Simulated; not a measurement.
# Br4, a composed functional: a self-consistent calculation at fixed positions

Program: an electronic-structure code (development build), plane waves with its own PAW datasets. The cell is a known structure type with other elements put in, at an estimated volume. It was generated, and needn't be a real material.

## Input

Lengths are in Å, energies in eV and positions fractional. Keys for the starting density, mixing and convergence are left out.

```yaml
crystal:
  lattice:
    - [2.603921, 1.77665, 0.0]
    - [2.603921, -1.77665, 0.0]
    - [0.0, 0.0, -8.17899]
  atoms:
    - { symbol: Br, position: [0.194, 0.806, 0.872] }
    - { symbol: Br, position: [0.306, 0.694, 0.372] }
    - { symbol: Br, position: [0.806, 0.194, 0.128] }
    - { symbol: Br, position: [0.694, 0.306, 0.628] }
kpoints:
  mp_grid: { grid: [6, 6, 3], shift: [0.5, 0.5, 0.5] }
magnetization:
  spin_polarized: false
scf:
  occupations: { method: fermi_dirac }
  lower_state_search: "off"
hamiltonian:
  pseudopotentials: { kind: paw }
  xc:
    exchange: { pbe: { weight: 1.0, kappa: 0.719, mu: 0.1431 } }
    correlation: pbesol
basis:
  ecutwfc: 420
```

## Result

- Free energy: -10986.0016 eV per cell, -2746.5004 eV per atom (its zero depends on the PAW datasets)
- Energy extrapolated to zero smearing: -10985.9848 eV per cell
- Valence electrons: 28
- k-points at the start of the run: 24
- Spin: not polarised

Electrons near each atom are the smooth valence density's integral over a sphere (radii in Å: Br 1.40). The spheres may overlap, only waves up to 11 Å⁻¹ are summed, and the values aren't ionic charges.

| Atom | Electrons |
|---|---|
| Br 1 | 6.11 |
| Br 2 | 6.11 |
| Br 3 | 6.11 |
| Br 4 | 6.11 |

Long-wave Fourier components of the smooth valence density, as its integral over the cell times exp(-iG·r), in electrons:

| h k l | d, Å | Re | Im |
|---|---|---|---|
| 0 0 2 | 4.090 | -0.62 | 0.00 |
| 0 1 1 | 2.763 | 2.21 | 0.00 |
| 0 1 -1 | 2.763 | 2.21 | 0.00 |
| 1 0 1 | 2.763 | 2.21 | 0.00 |
| 1 0 -1 | 2.763 | 2.21 | 0.00 |
| 1 1 0 | 2.604 | 7.78 | 0.00 |
| 0 1 2 | 2.385 | -6.11 | 0.00 |
| 0 1 -2 | 2.385 | 6.11 | 0.00 |
| 1 0 2 | 2.385 | 6.11 | 0.00 |
| 1 0 -2 | 2.385 | -6.11 | 0.00 |
| 1 1 2 | 2.196 | -0.15 | 0.00 |
| 1 1 -2 | 2.196 | -0.15 | 0.00 |
| 0 0 4 | 2.045 | -3.87 | 0.00 |
| 0 1 3 | 1.998 | -0.94 | 0.00 |

This state isn't known to be the ground state.
